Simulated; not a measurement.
# Zn4P4Yb2, PBE +U: a self-consistent calculation at fixed positions

Program: an electronic-structure code (development build), plane waves with its own PAW datasets. The cell matches entry 8103564 of the Crystallography Open Database, at 1.038 times its volume per atom.

## Input

Lengths are in Å, energies in eV and positions fractional. Keys for the starting density, mixing and convergence are left out.

```yaml
crystal:
  lattice:
    - [8.17117487, 0.0, 0.0]
    - [-2.04279372, 3.53821997, 0.0]
    - [0.0, 0.0, 6.8285506]
  atoms:
    - { symbol: Zn, position: [0.16665, 0.6667, 0.634] }
    - { symbol: Zn, position: [0.66665, 0.6667, 0.634] }
    - { symbol: Zn, position: [0.33335, 0.3333, 0.366] }
    - { symbol: Zn, position: [0.83335, 0.3333, 0.366] }
    - { symbol: P, position: [0.16665, 0.6667, 0.2589] }
    - { symbol: P, position: [0.66665, 0.6667, 0.2589] }
    - { symbol: P, position: [0.33335, 0.3333, 0.7411] }
    - { symbol: P, position: [0.83335, 0.3333, 0.7411] }
    - { symbol: Yb, position: [0.0, 0.0, 0.0] }
    - { symbol: Yb, position: [0.5, 0.0, 0.0] }
kpoints:
  mp_grid: { grid: [3, 5, 3], shift: [0.0, 0.5, 0.5] }
magnetization:
  spin_polarized: true
scf:
  occupations: { method: fermi_dirac }
hamiltonian:
  pseudopotentials: { kind: paw }
  xc: pbe
  hubbard:
    projectors: all-electron-ortho-atomic
    sites: [{ species: Yb, l: f, u_eff: 6.3 }]
basis:
  ecutwfc: 420
```

## Result

- Free energy: -43895.2655 eV per cell, -4389.5265 eV per atom (its zero depends on the PAW datasets)
- Energy extrapolated to zero smearing: -43895.2643 eV per cell
- Valence electrons: 116
- k-points at the start of the run: 23 (the crystal's symmetry wasn't imposed)
- Spin: collinear, with every site's spin moment under 0.01 μB

Electrons near each atom are the smooth valence density's integral over a sphere (radii in Å: Zn 1.40, P 1.39, Yb 1.40). The spheres may overlap, only waves up to 11 Å⁻¹ are summed, and the values aren't ionic charges.

| Atom | Electrons |
|---|---|
| Zn 1 | 11.32 |
| Zn 2 | 11.32 |
| Zn 3 | 11.32 |
| Zn 4 | 11.32 |
| P 5 | 4.64 |
| P 6 | 4.64 |
| P 7 | 4.64 |
| P 8 | 4.64 |
| Yb 9 | 22.13 |
| Yb 10 | 22.13 |

Long-wave Fourier components of the smooth valence density, as its integral over the cell times exp(-iG·r), in electrons:

| h k l | d, Å | Re | Im |
|---|---|---|---|
| 0 0 1 | 6.829 | 13.6 | 0.00 |
| 2 -1 0 | 3.538 | 12.8 | 0.00 |
| 2 0 0 | 3.538 | 12.8 | 0.00 |
| 0 1 0 | 3.538 | 12.8 | 0.00 |
| 0 0 2 | 3.414 | 22.1 | 0.00 |
| 2 -1 1 | 3.142 | 30.3 | 0.00 |
| 2 -1 -1 | 3.142 | 61.0 | 0.00 |
| 2 0 1 | 3.142 | 61.0 | 0.00 |
| 2 0 -1 | 3.142 | 30.3 | 0.00 |
| 0 1 1 | 3.142 | 30.3 | 0.00 |
| 0 1 -1 | 3.142 | 61.0 | 0.00 |
| 2 -1 2 | 2.457 | 58.0 | 0.00 |
| 2 -1 -2 | 2.457 | 7.41 | 0.00 |
| 2 0 2 | 2.457 | 7.40 | 0.00 |

This state isn't known to be the ground state.
